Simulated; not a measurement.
# H4Al2S2, r2SCAN: a self-consistent calculation at fixed positions

Program: an electronic-structure code (development build), plane waves with its own PAW datasets. The cell is a known structure type with other elements put in, at an estimated volume. It was generated, and needn't be a real material.

## Input

Lengths are in Å, energies in eV and positions fractional. Keys for the starting density, mixing and convergence are left out.

```yaml
crystal:
  lattice:
    - [1.516399, 2.626478, 0.0]
    - [-1.516399, 2.626478, 0.0]
    - [0.0, 0.0, 10.581724]
  atoms:
    - { symbol: H, position: [0.33333, 0.33334, 0.099] }
    - { symbol: H, position: [0.66666, 0.66667, 0.599] }
    - { symbol: H, position: [0.33333, 0.33334, 0.401] }
    - { symbol: H, position: [0.66667, 0.66667, 0.901] }
    - { symbol: Al, position: [0.0, 0.0, 0.0] }
    - { symbol: Al, position: [0.0, 0.0, 0.5] }
    - { symbol: S, position: [0.66667, 0.66666, 0.25] }
    - { symbol: S, position: [0.33334, 0.33333, 0.75] }
kpoints:
  mp_grid: { grid: [7, 7, 2], shift: [0.0, 0.0, 0.0] }
magnetization:
  spin_polarized: false
scf:
  occupations: { method: fermi_dirac, width: 0.0139 }
  lower_state_search: "off"
hamiltonian:
  pseudopotentials: { kind: paw }
  xc: r2scan
basis:
  ecutwfc: 500
```

## Result

- Free energy: -2951.3274 eV per cell, -368.9159 eV per atom (its zero depends on the PAW datasets)
- Energy extrapolated to zero smearing: -2951.3256 eV per cell
- Valence electrons: 22
- k-points at the start of the run: 16
- Spin: not polarised

Electrons near each atom are the smooth valence density's integral over a sphere (radii in Å: H 0.66, Al 1.40, S 1.32). The spheres may overlap, only waves up to 11 Å⁻¹ are summed, and the values aren't ionic charges.

| Atom | Electrons |
|---|---|
| H 1 | 0.60 |
| H 2 | 0.60 |
| H 3 | 0.60 |
| H 4 | 0.60 |
| Al 5 | 1.88 |
| Al 6 | 1.88 |
| S 7 | 5.04 |
| S 8 | 5.04 |

Long-wave Fourier components of the smooth valence density, as its integral over the cell times exp(-iG·r), in electrons:

| h k l | d, Å | Re | Im |
|---|---|---|---|
| 0 0 2 | 5.291 | -4.75 | 0.00 |
| 0 0 4 | 2.645 | 2.69 | 0.00 |
| 0 1 0 | 2.627 | -2.96 | 0.00 |
| 1 0 0 | 2.627 | -2.96 | 0.00 |
| 1 1 0 | 2.627 | -2.96 | 0.00 |
| 0 1 1 | 2.549 | 2.03 | 0.00 |
| 0 1 -1 | 2.549 | -2.03 | 0.00 |
| 1 0 1 | 2.549 | 2.03 | 0.00 |
| 1 0 -1 | 2.549 | -2.03 | 0.00 |
| 1 1 1 | 2.549 | -2.03 | 0.00 |
| 1 1 -1 | 2.549 | 2.03 | 0.00 |
| 0 1 2 | 2.353 | 0.99 | 0.00 |
| 0 1 -2 | 2.353 | 0.99 | 0.00 |
| 1 0 2 | 2.353 | 0.99 | 0.00 |

This state isn't known to be the ground state.
